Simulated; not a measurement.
# S6Gd2Ba2Au2, PBE: a self-consistent calculation at fixed positions

Program: an electronic-structure code (development build), plane waves with its own PAW datasets. The cell is a known structure type with other elements put in, then strained and with its atoms displaced. It was generated, and needn't be a real material.

## Input

Lengths are in Å, energies in eV and positions fractional. Keys for the starting density, mixing and convergence are left out.

```yaml
crystal:
  lattice:
    - [4.189388, 0.023769, 0.01806]
    - [2.055091, -7.00234, 0.00597]
    - [-0.045695, -0.004646, -10.620348]
  atoms:
    - { symbol: S, position: [0.384948, 0.27943, 0.951583] }
    - { symbol: S, position: [0.641612, 0.718602, 0.45617] }
    - { symbol: S, position: [0.626351, 0.726225, 0.062086] }
    - { symbol: S, position: [0.355738, 0.284135, 0.552826] }
    - { symbol: Gd, position: [0.998189, 0.018346, 0.008095] }
    - { symbol: Gd, position: [0.999476, 0.998372, 0.503407] }
    - { symbol: Ba, position: [0.722321, 0.505587, 0.752688] }
    - { symbol: Ba, position: [0.246076, 0.505123, 0.251588] }
    - { symbol: S, position: [0.064461, 0.831555, 0.752509] }
    - { symbol: S, position: [0.908164, 0.151381, 0.250712] }
    - { symbol: Au, position: [0.469071, 0.076447, 0.740406] }
    - { symbol: Au, position: [0.549455, 0.929151, 0.24815] }
kpoints:
  mp_grid: { grid: [5, 3, 2], shift: [0.5, 0.5, 0.0] }
magnetization:
  spin_polarized: false
scf:
  occupations: { method: fermi_dirac }
  lower_state_search: "off"
hamiltonian:
  pseudopotentials: { kind: paw }
  xc: pbe
basis:
  ecutwfc: 420
```

## Result

- Free energy: -62278.6847 eV per cell, -5189.8904 eV per atom (its zero depends on the PAW datasets)
- Energy extrapolated to zero smearing: -62277.8123 eV per cell
- Valence electrons: 130
- k-points at the start of the run: 16
- Spin: not polarised

Electrons near each atom are the smooth valence density's integral over a sphere (radii in Å: S 1.32, Gd 1.40, Ba 1.40, Au 1.40). The spheres may overlap, only waves up to 11 Å⁻¹ are summed, and the values aren't ionic charges.

| Atom | Electrons |
|---|---|
| S 1 | 5.28 |
| S 2 | 5.25 |
| S 3 | 5.31 |
| S 4 | 5.29 |
| Gd 5 | 15.74 |
| Gd 6 | 15.73 |
| Ba 7 | 7.34 |
| Ba 8 | 7.32 |
| S 9 | 5.29 |
| S 10 | 5.36 |
| Au 11 | 17.80 |
| Au 12 | 17.87 |

Long-wave Fourier components of the smooth valence density, as its integral over the cell times exp(-iG·r), in electrons:

| h k l | d, Å | Re | Im |
|---|---|---|---|
| 0 0 1 | 10.620 | -0.94 | -0.67 |
| 0 1 0 | 7.014 | 48.5 | -1.30 |
| 0 1 1 | 5.855 | 12.1 | -2.73 |
| 0 1 -1 | 5.851 | -13.0 | -0.24 |
| 0 0 2 | 5.310 | -10.6 | -4.96 |
| 0 1 2 | 4.235 | 3.94 | -5.62 |
| 0 1 -2 | 4.232 | 4.59 | 2.17 |
| 1 0 0 | 4.026 | -6.50 | 2.49 |
| 1 1 0 | 4.002 | -4.17 | 2.19 |
| 1 0 -1 | 3.776 | -4.18 | 1.84 |
| 1 1 -1 | 3.754 | 4.78 | -1.80 |
| 1 0 1 | 3.754 | 4.24 | -0.89 |
| 1 1 1 | 3.735 | -2.31 | -1.04 |
| 0 0 3 | 3.540 | 0.87 | -0.96 |

This state isn't known to be the ground state.
